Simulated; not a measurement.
# CrCo, a composed functional: a self-consistent calculation at fixed positions

Program: an electronic-structure code (development build), plane waves with its own PAW datasets. The cell is a known structure type with other elements put in, at an estimated volume. It was generated, and needn't be a real material.

## Input

Lengths are in Å, energies in eV and positions fractional. Keys for the starting density, mixing and convergence are left out.

```yaml
crystal:
  lattice:
    - [2.798048, 0.0, 0.0]
    - [0.0, 2.798048, 0.0]
    - [0.0, 0.0, 2.798048]
  atoms:
    - { symbol: Cr, position: [0.0, 0.0, 0.0] }
    - { symbol: Co, position: [0.5, 0.5, 0.5] }
kpoints:
  mp_grid: { grid: [6, 6, 6], shift: [0.0, 0.0, 0.0] }
magnetization:
  spin_polarized: false
scf:
  occupations: { method: cold, width: 0.0236 }
  lower_state_search: "off"
hamiltonian:
  pseudopotentials: { kind: paw }
  xc: { exchange: pbe, correlation: vwn5 }
basis:
  ecutwfc: 420
```

## Result

- Free energy: -8557.7754 eV per cell, -4278.8877 eV per atom (its zero depends on the PAW datasets)
- Energy extrapolated to zero smearing: -8557.7752 eV per cell
- Valence electrons: 31
- k-points at the start of the run: 20
- Spin: not polarised

Electrons near each atom are the smooth valence density's integral over a sphere (radii in Å: Cr 1.40, Co 1.39). The spheres may overlap, only waves up to 11 Å⁻¹ are summed, and the values aren't ionic charges.

| Atom | Electrons |
|---|---|
| Cr 1 | 13.85 |
| Co 2 | 17.18 |

Long-wave Fourier components of the smooth valence density, as the integral over the cell of the density times exp(-iG·r), in electrons:

| h k l | d, Å | Re | Im |
|---|---|---|---|
| 0 0 1 | 2.798 | -3.22 | 0.00 |
| 0 1 0 | 2.798 | -3.22 | 0.00 |
| 1 0 0 | 2.798 | -3.22 | 0.00 |
| 0 1 1 | 1.978 | 16.0 | 0.00 |
| 0 1 -1 | 1.978 | 16.0 | 0.00 |
| 1 0 1 | 1.978 | 16.0 | 0.00 |
| 1 0 -1 | 1.978 | 16.0 | 0.00 |
| 1 1 0 | 1.978 | 16.0 | 0.00 |
| 1 -1 0 | 1.978 | 16.0 | 0.00 |
| 1 1 1 | 1.615 | -2.68 | 0.00 |
| 1 1 -1 | 1.615 | -2.68 | 0.00 |
| 1 -1 1 | 1.615 | -2.68 | 0.00 |
| 1 -1 -1 | 1.615 | -2.68 | 0.00 |
| 0 0 2 | 1.399 | 10.4 | 0.00 |

This state isn't known to be the ground state. Spin polarisation was switched off, and a magnetic state may lie much lower.
